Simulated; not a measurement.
# Fe2Mn2O6, r2SCAN: a self-consistent calculation at fixed positions

Program: an electronic-structure code (development build), plane waves with its own PAW datasets. The cell is a known structure type with other elements put in, at an estimated volume. It was generated, and needn't be a real material. It carries a charge of -1 e.

## Input

Lengths are in Å, energies in eV and positions fractional. Keys for the starting density, mixing and convergence are left out.

```yaml
crystal:
  lattice:
    - [6.92842332, 0.0, 0.0]
    - [0.0, 3.46421166, 0.0]
    - [0.0, 0.0, 3.46421166]
  atoms:
    - { symbol: Fe, position: [0.0, 0.0, 0.0], spin: 4.0 }
    - { symbol: Fe, position: [0.5, 0.0, 0.0], spin: 4.0 }
    - { symbol: Mn, position: [0.25, 0.5, 0.5], spin: 4.5 }
    - { symbol: Mn, position: [0.75, 0.5, 0.5], spin: 4.5 }
    - { symbol: O, position: [0.0, 0.5, 0.5] }
    - { symbol: O, position: [0.5, 0.5, 0.5] }
    - { symbol: O, position: [0.25, 0.0, 0.5] }
    - { symbol: O, position: [0.75, 0.0, 0.5] }
    - { symbol: O, position: [0.25, 0.5, 0.0] }
    - { symbol: O, position: [0.75, 0.5, 0.0] }
kpoints:
  mp_grid: { grid: [3, 5, 5], shift: [0.5, 0.0, 0.0] }
magnetization:
  spin_polarized: true
scf:
  occupations: { method: fermi_dirac }
hamiltonian:
  pseudopotentials: { kind: paw }
  xc: r2scan
total_charge: -1
basis:
  ecutwfc: 500
```

## Result

- Free energy: -20170.0055 eV per cell, -2017.0005 eV per atom (its zero depends on the PAW datasets)
- Energy extrapolated to zero smearing: -20169.9189 eV per cell
- Valence electrons: 99
- k-points at the start of the run: 38 (the crystal's symmetry wasn't imposed)
- Spin: collinear
- Total spin moment of the cell: about 7.3 μB

Electrons near each atom are the smooth valence density's integral over a sphere (radii in Å: Fe 1.40, Mn 1.40, O 0.95). The spheres may overlap, only waves up to 11 Å⁻¹ are summed, and the values aren't ionic charges. The spin moments are the program's own, from other spheres that don't overlap.

| Atom | Electrons | Spin moment, μB |
|---|---|---|
| Fe 1 | 15.06 | 3.34 |
| Fe 2 | 15.06 | 3.35 |
| Mn 3 | 18.51 | -2.13 |
| Mn 4 | 18.53 | 2.01 |
| O 5 | 5.99 | 0.07 |
| O 6 | 5.99 | 0.07 |
| O 7 | 6.01 | -0.01 |
| O 8 | 6.00 | 0.16 |
| O 9 | 6.01 | -0.01 |
| O 10 | 6.00 | 0.16 |

Long-wave Fourier components of the smooth valence density, as the integral over the cell of the density times exp(-iG·r), in electrons:

| h k l | d, Å | Re | Im |
|---|---|---|---|
| 0 0 1 | 3.464 | -7.48 | 0.00 |
| 0 1 0 | 3.464 | -7.48 | 0.00 |
| 2 0 0 | 3.464 | -7.51 | 0.00 |
| 0 1 1 | 2.450 | 30.1 | 0.00 |
| 0 1 -1 | 2.450 | 30.1 | 0.00 |
| 2 0 1 | 2.450 | 30.2 | 0.00 |
| 2 0 -1 | 2.450 | 30.2 | 0.00 |
| 2 1 0 | 2.450 | 30.2 | 0.00 |
| 2 -1 0 | 2.450 | 30.2 | 0.00 |
| 2 1 1 | 2.000 | 20.7 | 0.00 |
| 2 1 -1 | 2.000 | 20.7 | 0.00 |
| 2 -1 1 | 2.000 | 20.7 | 0.00 |
| 2 -1 -1 | 2.000 | 20.7 | 0.00 |
| 0 0 2 | 1.732 | 42.3 | 0.00 |

This state isn't known to be the ground state.
